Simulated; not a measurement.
# As4Te6, r2SCAN: a self-consistent calculation at fixed positions

Program: an electronic-structure code (development build), plane waves with its own PAW datasets. The cell is a slab in vacuum. It was generated, and needn't be a real material.

## Input

Lengths are in Å, energies in eV and positions fractional. Keys for the starting density, mixing and convergence are left out.

```yaml
crystal:
  lattice:
    - [7.510969, 0.0, 0.0]
    - [0.900613, 10.250045, 0.0]
    - [0.0, 0.0, 20.50166782]
  atoms:
    - { symbol: As, position: [0.095377, 0.547417, 0.54171965] }
    - { symbol: As, position: [0.738307, 0.476397, 0.49629672] }
    - { symbol: As, position: [0.385284, 0.82041, 0.46855991] }
    - { symbol: As, position: [0.475307, 0.140831, 0.58501065] }
    - { symbol: Te, position: [0.029991, 0.724512, 0.42388843] }
    - { symbol: Te, position: [0.943815, 0.280803, 0.41460042] }
    - { symbol: Te, position: [0.418203, 0.688235, 0.58539959] }
    - { symbol: Te, position: [0.420895, 0.347389, 0.45631167] }
    - { symbol: Te, position: [0.648136, 0.990137, 0.50194668] }
    - { symbol: Te, position: [0.066602, 0.067571, 0.54545775] }
kpoints:
  mp_grid: { grid: [3, 2, 1], shift: [0.5, 0.0, 0.0] }
magnetization:
  spin_polarized: false
scf:
  occupations: { method: fermi_dirac }
  lower_state_search: "off"
hamiltonian:
  pseudopotentials: { kind: paw }
  xc: r2scan
efield:
  axis: 3
  dipole_correction: true
basis:
  ecutwfc: 500
```

## Result

- Free energy: -61419.0717 eV per cell, -6141.9072 eV per atom (its zero depends on the PAW datasets)
- Energy extrapolated to zero smearing: -61418.9281 eV per cell
- Valence electrons: 156
- k-points at the start of the run: 4
- Spin: not polarised

Electrons near each atom are the smooth valence density's integral over a sphere (radii in Å: As 1.40, Te 1.40). The spheres may overlap, only waves up to 11 Å⁻¹ are summed, and the values aren't ionic charges.

| Atom | Electrons |
|---|---|
| As 1 | 13.47 |
| As 2 | 13.55 |
| As 3 | 13.60 |
| As 4 | 13.61 |
| Te 5 | 13.88 |
| Te 6 | 13.83 |
| Te 7 | 13.91 |
| Te 8 | 13.80 |
| Te 9 | 13.99 |
| Te 10 | 13.81 |

Long-wave Fourier components of the smooth valence density, as its integral over the cell times exp(-iG·r), in electrons:

| h k l | d, Å | Re | Im |
|---|---|---|---|
| 0 0 1 | 20.502 | -144 | 1.22 |
| 0 0 2 | 10.251 | 111 | -1.84 |
| 0 1 0 | 10.250 | -3.54 | 0.37 |
| 0 1 1 | 9.168 | 0.83 | 5.62 |
| 0 1 -1 | 9.168 | 5.56 | -6.98 |
| 1 0 0 | 7.482 | -6.53 | -11.2 |
| 0 1 2 | 7.248 | 1.09 | -9.28 |
| 0 1 -2 | 7.248 | -5.68 | 12.3 |
| 1 0 1 | 7.029 | 12.7 | -5.23 |
| 1 0 -1 | 7.029 | 0.43 | 23.8 |
| 0 0 3 | 6.834 | -68.1 | 1.52 |
| 1 1 0 | 6.312 | 3.71 | -0.97 |
| 1 0 2 | 6.043 | -16.8 | 18.0 |
| 1 0 -2 | 6.043 | 3.41 | -26.1 |

This state isn't known to be the ground state.
